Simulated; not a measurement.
# Cr2O2Br2, r2SCAN: a self-consistent calculation at fixed positions

Program: an electronic-structure code (development build), plane waves with its own PAW datasets. The cell matches entry 1534386 of the Crystallography Open Database, at 1.000 times its volume per atom.

## Input

Lengths are in Å, energies in eV and positions fractional. Keys for the starting density, mixing and convergence are left out.

```yaml
crystal:
  lattice:
    - [3.863081, 0.0, 0.0]
    - [0.0, 3.232068, 0.0]
    - [0.0, 0.0, 8.360175]
  atoms:
    - { symbol: Cr, position: [0.25, 0.25, 0.102] }
    - { symbol: Cr, position: [0.75, 0.75, 0.898] }
    - { symbol: O, position: [0.25, 0.75, 0.965] }
    - { symbol: O, position: [0.75, 0.25, 0.035] }
    - { symbol: Br, position: [0.25, 0.75, 0.32] }
    - { symbol: Br, position: [0.75, 0.25, 0.68] }
kpoints:
  mp_grid: { grid: [5, 6, 2], shift: [0.5, 0.0, 0.5] }
magnetization:
  spin_polarized: false
scf:
  occupations: { method: fermi_dirac }
  lower_state_search: "off"
hamiltonian:
  pseudopotentials: { kind: paw }
  xc: r2scan
basis:
  ecutwfc: 500
```

## Result

- Free energy: -13489.0323 eV per cell, -2248.1721 eV per atom (its zero depends on the PAW datasets)
- Energy extrapolated to zero smearing: -13488.8180 eV per cell
- Valence electrons: 54
- k-points at the start of the run: 12
- Spin: not polarised

Electrons near each atom are the smooth valence density's integral over a sphere (radii in Å: Cr 1.40, O 0.95, Br 1.40). The spheres may overlap, only waves up to 11 Å⁻¹ are summed, and the values aren't ionic charges.

| Atom | Electrons |
|---|---|
| Cr 1 | 13.85 |
| Cr 2 | 13.85 |
| O 3 | 5.77 |
| O 4 | 5.77 |
| Br 5 | 6.18 |
| Br 6 | 6.18 |

Long-wave Fourier components of the smooth valence density, as its integral over the cell times exp(-iG·r), in electrons:

| h k l | d, Å | Re | Im |
|---|---|---|---|
| 0 0 1 | 8.360 | 26.9 | 0.00 |
| 0 0 2 | 4.180 | 9.90 | 0.00 |
| 1 0 1 | 3.507 | -16.6 | 0.00 |
| 1 0 -1 | 3.507 | 16.6 | 0.00 |
| 0 1 1 | 3.015 | -7.82 | 0.00 |
| 0 1 -1 | 3.015 | 7.82 | 0.00 |
| 1 0 2 | 2.837 | -9.70 | 0.00 |
| 1 0 -2 | 2.837 | 9.70 | 0.00 |
| 0 0 3 | 2.787 | 5.37 | 0.00 |
| 0 1 2 | 2.557 | -22.3 | 0.00 |
| 0 1 -2 | 2.557 | 22.3 | 0.00 |
| 1 1 0 | 2.479 | -4.81 | 0.00 |
| 1 -1 0 | 2.479 | 4.81 | 0.00 |
| 1 1 1 | 2.377 | -6.64 | 0.00 |

This state isn't known to be the ground state.
